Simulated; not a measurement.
# Ir4Co2Sn4, a composed functional: a self-consistent calculation at fixed positions

Program: an electronic-structure code (development build), plane waves with its own PAW datasets. The cell is a known structure type with other elements put in, at an estimated volume. It was generated, and needn't be a real material.

## Input

Lengths are in Å, energies in eV and positions fractional. Keys for the starting density, mixing and convergence are left out.

```yaml
crystal:
  lattice:
    - [4.155426, 0.0, 0.0]
    - [0.0, 4.155426, 0.0]
    - [0.0, 0.0, 9.276972]
  atoms:
    - { symbol: Ir, position: [0.0, 0.5, 0.6391] }
    - { symbol: Ir, position: [0.5, 0.0, 0.3609] }
    - { symbol: Co, position: [0.0, 0.5, 0.2434] }
    - { symbol: Co, position: [0.5, 0.0, 0.7566] }
    - { symbol: Sn, position: [0.0, 0.0, 0.5] }
    - { symbol: Sn, position: [0.5, 0.5, 0.5] }
    - { symbol: Ir, position: [0.0, 0.0, 0.0] }
    - { symbol: Ir, position: [0.5, 0.5, 0.0] }
    - { symbol: Sn, position: [0.0, 0.5, 0.894] }
    - { symbol: Sn, position: [0.5, 0.0, 0.106] }
kpoints:
  mp_grid: { grid: [3, 3, 1], shift: [0, 0, 0] }
magnetization:
  spin_polarized: false
scf:
  occupations: { method: fermi_dirac }
hamiltonian:
  pseudopotentials: { kind: paw }
  xc: { preset: r2scan0, exx: 0.19 }
basis:
  ecutwfc: 500
```

## Result

The hybrid ran on the mesh above. Its free energy and density were then corrected to a 4×4×2 mesh, by adding the change that an r2SCAN run showed between the two meshes.

- Free energy: -82181.1332 eV per cell, -8218.1133 eV per atom (its zero depends on the PAW datasets)
- Valence electrons: 158
- k-points at the start of the run: 3
- Spin: not polarised

Electrons near each atom are the smooth valence density's integral over a sphere (radii in Å: Ir 1.40, Co 1.39, Sn 1.40). The spheres may overlap, only waves up to 11 Å⁻¹ are summed, and the values aren't ionic charges.

| Atom | Electrons |
|---|---|
| Ir 1 | 16.74 |
| Ir 2 | 16.74 |
| Co 3 | 16.15 |
| Co 4 | 16.15 |
| Sn 5 | 12.99 |
| Sn 6 | 12.99 |
| Ir 7 | 16.93 |
| Ir 8 | 16.93 |
| Sn 9 | 13.67 |
| Sn 10 | 13.67 |

Long-wave Fourier components of the smooth valence density, as its integral over the cell times exp(-iG·r), in electrons:

| h k l | d, Å | Re | Im |
|---|---|---|---|
| 0 0 1 | 9.277 | 7.24 | 0.00 |
| 0 0 2 | 4.638 | 19.3 | 0.00 |
| 0 1 1 | 3.792 | 0.00 | -2.68 |
| 0 1 -1 | 3.792 | 0.00 | 2.68 |
| 1 0 1 | 3.792 | 0.00 | 2.68 |
| 1 0 -1 | 3.792 | 0.00 | -2.68 |
| 0 1 2 | 3.095 | 0.00 | 6.29 |
| 0 1 -2 | 3.095 | 0.00 | -6.29 |
| 1 0 2 | 3.095 | 0.00 | -6.29 |
| 1 0 -2 | 3.095 | 0.00 | 6.29 |
| 0 0 3 | 3.092 | 11.8 | 0.00 |
| 1 1 0 | 2.938 | -24.9 | 0.00 |
| 1 -1 0 | 2.938 | -24.9 | 0.00 |
| 1 1 1 | 2.801 | 2.40 | 0.00 |

This state isn't known to be the ground state.
